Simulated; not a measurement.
# CdHgO2, r2SCAN: a self-consistent calculation at fixed positions

Program: an electronic-structure code (development build), plane waves with its own PAW datasets. The cell is strained, with displaced atoms. It was generated, and needn't be a real material.

## Input

Lengths are in Å, energies in eV and positions fractional. Keys for the starting density, mixing and convergence are left out.

```yaml
crystal:
  lattice:
    - [2.907934, 1.681724, 0.003684]
    - [2.900255, -1.668527, -0.012738]
    - [0.135456, -0.02766, -5.765369]
  atoms:
    - { symbol: Cd, position: [0.029966, 0.002092, 0.01771] }
    - { symbol: Hg, position: [0.458066, 0.534724, 0.493237] }
    - { symbol: O, position: [0.349176, 0.326858, 0.175709] }
    - { symbol: O, position: [0.666984, 0.675142, 0.798942] }
kpoints:
  mp_grid: { grid: [6, 6, 3], shift: [0.0, 0.0, 0.0] }
magnetization:
  spin_polarized: false
scf:
  occupations: { method: methfessel_paxton, width: 0.1023 }
  lower_state_search: "off"
hamiltonian:
  pseudopotentials: { kind: paw }
  xc: r2scan
basis:
  ecutwfc: 500
```

## Result

- Free energy: -23230.8489 eV per cell, -5807.7122 eV per atom (its zero depends on the PAW datasets)
- Energy extrapolated to zero smearing: -23230.8489 eV per cell
- Valence electrons: 52
- k-points at the start of the run: 56
- Spin: not polarised

Electrons near each atom are the smooth valence density's integral over a sphere (radii in Å: Cd 1.40, Hg 1.40, O 0.95). The spheres may overlap, only waves up to 11 Å⁻¹ are summed, and the values aren't ionic charges.

| Atom | Electrons |
|---|---|
| Cd 1 | 18.96 |
| Hg 2 | 18.67 |
| O 3 | 5.71 |
| O 4 | 5.63 |

Long-wave Fourier components of the smooth valence density, as its integral over the cell times exp(-iG·r), in electrons:

| h k l | d, Å | Re | Im |
|---|---|---|---|
| 0 0 1 | 5.765 | 4.51 | -2.32 |
| 1 0 0 | 2.908 | -3.49 | -5.39 |
| 1 1 0 | 2.903 | 20.6 | -1.83 |
| 0 1 0 | 2.896 | -2.65 | 2.45 |
| 0 0 2 | 2.882 | 18.6 | -2.86 |
| 1 1 1 | 2.619 | 5.64 | -4.62 |
| 0 1 1 | 2.610 | 14.9 | -4.03 |
| 1 0 1 | 2.600 | 14.1 | -0.51 |
| 1 0 -1 | 2.592 | 27.3 | 0.83 |
| 1 1 -1 | 2.567 | -6.55 | -0.02 |
| 0 1 -1 | 2.566 | 27.5 | -2.06 |
| 1 1 2 | 2.072 | 23.4 | -2.31 |
| 0 1 2 | 2.065 | -0.62 | -1.44 |
| 1 0 2 | 2.051 | -0.13 | -6.81 |

This state isn't known to be the ground state.
